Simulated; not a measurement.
# HgAgI4, LDA: a self-consistent calculation at fixed positions

Program: an electronic-structure code (development build), plane waves with its own PAW datasets. The cell is a crystal's, with a point defect. It was generated, and needn't be a real material.

## Input

Lengths are in Å, energies in eV and positions fractional. Keys for the starting density, mixing and convergence are left out.

```yaml
crystal:
  lattice:
    - [-0.003706, 6.385795, 0.003777]
    - [6.395718, -0.003706, 0.004269]
    - [3.191737, 3.187268, -6.386518]
  atoms:
    - { symbol: Hg, position: [0.993413, 0.988687, 0.009964] }
    - { symbol: Ag, position: [0.490987, 0.520958, 0.994175] }
    - { symbol: I, position: [0.388914, 0.390055, 0.719193] }
    - { symbol: I, position: [0.601363, 0.131384, 0.266818] }
    - { symbol: I, position: [0.876353, 0.863108, 0.720193] }
    - { symbol: I, position: [0.12235, 0.642926, 0.273375] }
kpoints:
  mp_grid: { grid: [3, 3, 3], shift: [0.5, 0.0, 0.0] }
magnetization:
  spin_polarized: false
scf:
  occupations: { method: fermi_dirac }
  lower_state_search: "off"
hamiltonian:
  pseudopotentials: { kind: paw }
  xc: lda
basis:
  ecutwfc: 420
```

## Result

- Free energy: -50404.0908 eV per cell, -8400.6818 eV per atom (its zero depends on the PAW datasets)
- Energy extrapolated to zero smearing: -50403.9900 eV per cell
- Valence electrons: 107
- k-points at the start of the run: 14
- Spin: not polarised

Electrons near each atom are the smooth valence density's integral over a sphere (radii in Å: Hg 1.40, Ag 1.40, I 1.40). The spheres may overlap, only waves up to 11 Å⁻¹ are summed, and the values aren't ionic charges.

| Atom | Electrons |
|---|---|
| Hg 1 | 18.48 |
| Ag 2 | 17.96 |
| I 3 | 14.99 |
| I 4 | 15.00 |
| I 5 | 15.01 |
| I 6 | 15.03 |

Long-wave Fourier components of the smooth valence density, as its integral over the cell times exp(-iG·r), in electrons:

| h k l | d, Å | Re | Im |
|---|---|---|---|
| 0 0 1 | 6.391 | 25.5 | -0.75 |
| 0 1 0 | 5.723 | -0.30 | 5.82 |
| 0 1 1 | 5.716 | 0.14 | -1.58 |
| 1 0 0 | 5.715 | -1.49 | -0.82 |
| 1 0 1 | 5.710 | -1.72 | -0.93 |
| 1 -1 0 | 4.522 | 31.3 | -2.73 |
| 1 1 1 | 4.516 | 31.3 | -6.39 |
| 1 1 0 | 3.691 | 29.8 | 47.3 |
| 1 -1 1 | 3.691 | 23.9 | 48.6 |
| 1 -1 -1 | 3.691 | 29.9 | -42.9 |
| 1 1 2 | 3.685 | 30.5 | -45.0 |
| 0 1 -1 | 3.548 | 1.50 | 5.60 |
| 1 0 -1 | 3.546 | 1.66 | 1.12 |
| 0 1 2 | 3.543 | 0.10 | -1.45 |

This state isn't known to be the ground state.
